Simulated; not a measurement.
# PdTb2Si4Al6In, a composed functional: a self-consistent calculation at fixed positions

Program: an electronic-structure code (development build), plane waves with its own PAW datasets. The cell is a crystal's, with a point defect. It was generated, and needn't be a real material.

## Input

Lengths are in Å, energies in eV and positions fractional. Keys for the starting density, mixing and convergence are left out.

```yaml
crystal:
  lattice:
    - [4.378634, -0.022729, 0.093024]
    - [-2.209001, 3.731815, -0.016233]
    - [-1.815301, 1.394554, 17.356113]
  atoms:
    - { symbol: Pd, position: [0.975725, 0.996719, 0.008125] }
    - { symbol: Tb, position: [0.478559, 0.561949, 0.305428] }
    - { symbol: Tb, position: [0.59423, 0.447703, 0.689947] }
    - { symbol: Si, position: [0.164161, 0.818883, 0.415269] }
    - { symbol: Si, position: [0.891126, 0.180813, 0.59838] }
    - { symbol: Al, position: [0.688532, 0.343528, 0.047664] }
    - { symbol: Al, position: [0.339317, 0.691088, 0.945503] }
    - { symbol: Al, position: [0.85514, 0.20131, 0.441945] }
    - { symbol: Al, position: [0.167787, 0.781648, 0.559141] }
    - { symbol: Si, position: [0.785731, 0.334264, 0.20092] }
    - { symbol: Si, position: [0.292634, 0.715838, 0.80606] }
    - { symbol: Al, position: [0.015263, 0.944945, 0.15746] }
    - { symbol: Al, position: [0.919757, 0.047105, 0.84552] }
    - { symbol: In, position: [0.337876, 0.455552, 0.509627] }
kpoints:
  mp_grid: { grid: [5, 5, 1], shift: [0.5, 0.5, 0.5] }
magnetization:
  spin_polarized: false
scf:
  occupations: { method: fermi_dirac, width: 0.0311 }
  lower_state_search: "off"
hamiltonian:
  pseudopotentials: { kind: paw }
  xc: { exchange: rpw86, correlation: pbe }
basis:
  ecutwfc: 420
```

## Result

- Free energy: -38548.2902 eV per cell, -2753.4493 eV per atom (its zero depends on the PAW datasets)
- Energy extrapolated to zero smearing: -38548.2479 eV per cell
- Valence electrons: 103
- k-points at the start of the run: 13
- Spin: not polarised

Electrons near each atom are the smooth valence density's integral over a sphere (radii in Å: Pd 1.40, Tb 1.40, Si 1.40, Al 1.40, In 1.40). The spheres may overlap, only waves up to 11 Å⁻¹ are summed, and the values aren't ionic charges.

| Atom | Electrons |
|---|---|
| Pd 1 | 17.45 |
| Tb 2 | 16.83 |
| Tb 3 | 16.87 |
| Si 4 | 3.62 |
| Si 5 | 3.73 |
| Al 6 | 2.06 |
| Al 7 | 2.07 |
| Al 8 | 2.66 |
| Al 9 | 2.72 |
| Si 10 | 3.39 |
| Si 11 | 3.41 |
| Al 12 | 2.09 |
| Al 13 | 2.03 |
| In 14 | 12.30 |

Long-wave Fourier components of the smooth valence density, as its integral over the cell times exp(-iG·r), in electrons:

| h k l | d, Å | Re | Im |
|---|---|---|---|
| 0 0 1 | 17.379 | -8.90 | 0.00 |
| 0 0 2 | 8.689 | 5.63 | -3.81 |
| 0 0 3 | 5.793 | 26.3 | 1.29 |
| 0 0 4 | 4.345 | 24.3 | -4.53 |
| 1 -1 -1 | 3.772 | -10.8 | 0.96 |
| 1 -1 0 | 3.766 | 34.0 | 4.86 |
| 1 0 0 | 3.756 | -11.3 | 0.16 |
| 0 1 0 | 3.706 | -18.6 | -1.01 |
| 1 0 -1 | 3.692 | 29.1 | 7.68 |
| 0 1 1 | 3.691 | 35.7 | 2.00 |
| 1 0 1 | 3.651 | 18.0 | 8.54 |
| 1 -1 -2 | 3.611 | 15.9 | 10.7 |
| 1 -1 1 | 3.595 | 12.9 | -5.98 |
| 0 1 -1 | 3.561 | 21.6 | 3.44 |

This state isn't known to be the ground state.
